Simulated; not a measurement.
# Lu6ReSb2, PBE: a self-consistent calculation at fixed positions

Program: an electronic-structure code (development build), plane waves with its own PAW datasets. The cell is a crystal's, with a point defect. It was generated, and needn't be a real material.

## Input

Lengths are in Å, energies in eV and positions fractional. Keys for the starting density, mixing and convergence are left out.

```yaml
crystal:
  lattice:
    - [4.012099, 6.978788, 0.027552]
    - [-3.951937, 6.944054, -0.037962]
    - [0.035197, -0.003229, 4.195149]
  atoms:
    - { symbol: Lu, position: [0.26518, 0.733689, 0.005097] }
    - { symbol: Lu, position: [0.75753, 0.996341, 0.014541] }
    - { symbol: Lu, position: [0.005829, 0.248275, 0.040158] }
    - { symbol: Lu, position: [0.003686, 0.992092, 0.513026] }
    - { symbol: Re, position: [0.60517, 0.418504, 0.505626] }
    - { symbol: Lu, position: [0.395611, 0.999919, 0.456597] }
    - { symbol: Lu, position: [0.994012, 0.617034, 0.50621] }
    - { symbol: Sb, position: [0.333422, 0.335585, 0.997556] }
    - { symbol: Sb, position: [0.682196, 0.64926, 0.980998] }
kpoints:
  mp_grid: { grid: [3, 3, 4], shift: [0.5, 0.0, 0.0] }
magnetization:
  spin_polarized: false
scf:
  occupations: { method: fermi_dirac }
  lower_state_search: "off"
hamiltonian:
  pseudopotentials: { kind: paw }
  xc: pbe
basis:
  ecutwfc: 420
```

## Result

- Free energy: -112230.3101 eV per cell, -12470.0345 eV per atom (its zero depends on the PAW datasets)
- Energy extrapolated to zero smearing: -112230.1478 eV per cell
- Valence electrons: 195
- k-points at the start of the run: 19
- Spin: not polarised

Electrons near each atom are the smooth valence density's integral over a sphere (radii in Å: Lu 1.40, Re 1.40, Sb 1.40). The spheres may overlap, only waves up to 11 Å⁻¹ are summed, and the values aren't ionic charges.

| Atom | Electrons |
|---|---|
| Lu 1 | 22.96 |
| Lu 2 | 22.96 |
| Lu 3 | 22.97 |
| Lu 4 | 23.29 |
| Re 5 | 13.09 |
| Lu 6 | 22.82 |
| Lu 7 | 22.86 |
| Sb 8 | 13.21 |
| Sb 9 | 13.23 |

Long-wave Fourier components of the smooth valence density, as its integral over the cell times exp(-iG·r), in electrons:

| h k l | d, Å | Re | Im |
|---|---|---|---|
| 1 1 0 | 6.961 | 10.4 | -0.42 |
| 1 0 0 | 6.938 | 26.9 | -5.66 |
| 0 1 0 | 6.886 | 23.4 | 9.72 |
| 0 0 1 | 4.195 | 11.4 | -8.63 |
| 2 1 0 | 4.025 | 1.05 | -0.19 |
| 1 2 0 | 3.994 | -3.27 | 6.89 |
| 1 -1 0 | 3.982 | -1.44 | 4.26 |
| 1 0 1 | 3.612 | -10.9 | 5.19 |
| 0 1 -1 | 3.607 | -3.34 | -1.53 |
| 1 1 -1 | 3.595 | 15.0 | -3.50 |
| 1 1 1 | 3.590 | 3.65 | 4.78 |
| 1 0 -1 | 3.568 | -4.15 | 3.76 |
| 0 1 1 | 3.558 | -13.9 | -15.3 |
| 2 2 0 | 3.481 | 6.53 | -0.02 |

This state isn't known to be the ground state.
